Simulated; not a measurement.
# Sn2Hf2Pd2Se3In2, LDA: a self-consistent calculation at fixed positions

Program: an electronic-structure code (development build), plane waves with its own PAW datasets. The cell is a stack of two films. It was generated, and needn't be a real material.

## Input

Lengths are in Å, energies in eV and positions fractional. Keys for the starting density, mixing and convergence are left out.

```yaml
crystal:
  lattice:
    - [4.225093, -0.008198, 0.008918]
    - [2.105446, 3.633244, -0.014899]
    - [0.036127, -0.090549, 16.869569]
  atoms:
    - { symbol: Sn, position: [0.083434, 0.763107, 0.17489] }
    - { symbol: Sn, position: [0.440239, 0.10672, 0.404865] }
    - { symbol: Hf, position: [0.399261, 0.140461, 0.052014] }
    - { symbol: Hf, position: [0.707704, 0.491723, 0.291922] }
    - { symbol: Pd, position: [0.753308, 0.451964, 0.117521] }
    - { symbol: Pd, position: [0.054383, 0.806539, 0.356921] }
    - { symbol: Se, position: [0.354465, 0.227242, 0.522451] }
    - { symbol: Se, position: [0.391088, 0.248168, 0.830977] }
    - { symbol: In, position: [0.007006, 0.915585, 0.770449] }
    - { symbol: In, position: [0.714556, 0.618683, 0.597389] }
    - { symbol: Se, position: [0.692013, 0.570676, 0.942048] }
kpoints:
  mp_grid: { grid: [5, 5, 1], shift: [0.0, 0.5, 0.5] }
magnetization:
  spin_polarized: false
scf:
  occupations: { method: cold, width: 0.1924 }
  lower_state_search: "off"
hamiltonian:
  pseudopotentials: { kind: paw }
  xc: lda
basis:
  ecutwfc: 420
```

## Result

- Free energy: -83466.5253 eV per cell, -7587.8659 eV per atom (its zero depends on the PAW datasets)
- Energy extrapolated to zero smearing: -83466.5235 eV per cell
- Valence electrons: 190
- k-points at the start of the run: 13
- Spin: not polarised

Electrons near each atom are the smooth valence density's integral over a sphere (radii in Å: Sn 1.40, Hf 1.40, Pd 1.40, Se 1.40, In 1.40). The spheres may overlap, only waves up to 11 Å⁻¹ are summed, and the values aren't ionic charges.

| Atom | Electrons |
|---|---|
| Sn 1 | 12.54 |
| Sn 2 | 13.16 |
| Hf 3 | 23.89 |
| Hf 4 | 24.01 |
| Pd 5 | 17.72 |
| Pd 6 | 17.79 |
| Se 7 | 15.66 |
| Se 8 | 15.05 |
| In 9 | 11.47 |
| In 10 | 11.44 |
| Se 11 | 14.91 |

Long-wave Fourier components of the smooth valence density, as its integral over the cell times exp(-iG·r), in electrons:

| h k l | d, Å | Re | Im |
|---|---|---|---|
| 0 0 1 | 16.869 | 12.6 | -37.1 |
| 0 0 2 | 8.434 | 3.52 | 9.16 |
| 0 0 3 | 5.623 | 2.96 | -13.8 |
| 0 0 4 | 4.217 | -14.6 | -46.3 |
| 1 0 0 | 3.660 | -22.8 | 10.1 |
| 1 1 0 | 3.647 | -20.1 | -6.00 |
| 0 1 0 | 3.637 | -14.9 | -12.4 |
| 1 0 1 | 3.583 | 4.52 | 1.26 |
| 1 0 -1 | 3.570 | -21.6 | 12.6 |
| 1 1 -1 | 3.566 | 10.9 | 1.02 |
| 1 1 1 | 3.564 | -14.3 | -23.1 |
| 0 1 -1 | 3.563 | -15.9 | -23.6 |
| 0 1 1 | 3.548 | 2.10 | 6.18 |
| 0 0 5 | 3.374 | -4.18 | 17.5 |

This state isn't known to be the ground state.
